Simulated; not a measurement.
# Si2Y2Cd, r2SCAN with spin-orbit coupling: a self-consistent calculation at fixed positions

Program: an electronic-structure code (development build), plane waves with its own PAW datasets. The cell is a known structure type with other elements put in, at an estimated volume. It was generated, and needn't be a real material.

## Input

Lengths are in Å, energies in eV and positions fractional. Keys for the starting density, mixing and convergence are left out.

```yaml
crystal:
  lattice:
    - [0.0, 0.0, 4.143349]
    - [4.431337, -2.940243, 2.071674]
    - [4.431337, 2.940243, -2.071674]
  atoms:
    - { symbol: Si, position: [0.7898, 0.7102, 0.2898] }
    - { symbol: Si, position: [0.2102, 0.2898, 0.7102] }
    - { symbol: "Y", position: [0.5, 0.71145, 0.71145] }
    - { symbol: "Y", position: [0.5, 0.28855, 0.28855] }
    - { symbol: Cd, position: [0.0, 0.0, 0.0] }
kpoints:
  mp_grid: { grid: [5, 4, 4], shift: [0.0, 0.5, 0.5] }
magnetization:
  noncollinear: true
  spin_orbit: true
scf:
  occupations: { method: fermi_dirac }
hamiltonian:
  pseudopotentials: { kind: paw_fr }
  xc: r2scan
basis:
  ecutwfc: 500
```

## Result

- Free energy: -17251.1908 eV per cell, -3450.2382 eV per atom (its zero depends on the PAW datasets)
- Energy extrapolated to zero smearing: -17251.1401 eV per cell
- Valence electrons: 50
- k-points at the start of the run: 26
- Spin: spinor wavefunctions, with every site's spin moment under 0.01 μB

Electrons near each atom are the smooth valence density's integral over a sphere (radii in Å: Si 1.40, Y 1.40, Cd 1.40). The spheres may overlap, only waves up to 11 Å⁻¹ are summed, and the values aren't ionic charges.

| Atom | Electrons |
|---|---|
| Si 1 | 3.40 |
| Si 2 | 3.40 |
| Y 3 | 8.85 |
| Y 4 | 8.85 |
| Cd 5 | 18.95 |

Long-wave Fourier components of the smooth valence density, as its integral over the cell times exp(-iG·r), in electrons:

| h k l | d, Å | Re | Im |
|---|---|---|---|
| 0 0 1 | 4.900 | 11.9 | 0.00 |
| 0 1 0 | 4.900 | 11.9 | 0.00 |
| 0 1 1 | 4.431 | 7.76 | 0.00 |
| 1 1 0 | 3.753 | 14.8 | 0.00 |
| 1 0 -1 | 3.753 | 14.8 | 0.00 |
| 1 0 0 | 3.387 | 3.43 | 0.00 |
| 1 1 -1 | 3.387 | 3.45 | 0.00 |
| 0 1 -1 | 2.940 | 21.6 | 0.00 |
| 1 0 -2 | 2.691 | 20.8 | 0.00 |
| 1 1 1 | 2.691 | 20.8 | 0.00 |
| 1 2 0 | 2.691 | 20.8 | 0.00 |
| 1 -1 -1 | 2.691 | 20.8 | 0.00 |
| 0 1 2 | 2.640 | 17.7 | 0.00 |
| 0 2 1 | 2.640 | 17.7 | 0.00 |

This state isn't known to be the ground state.
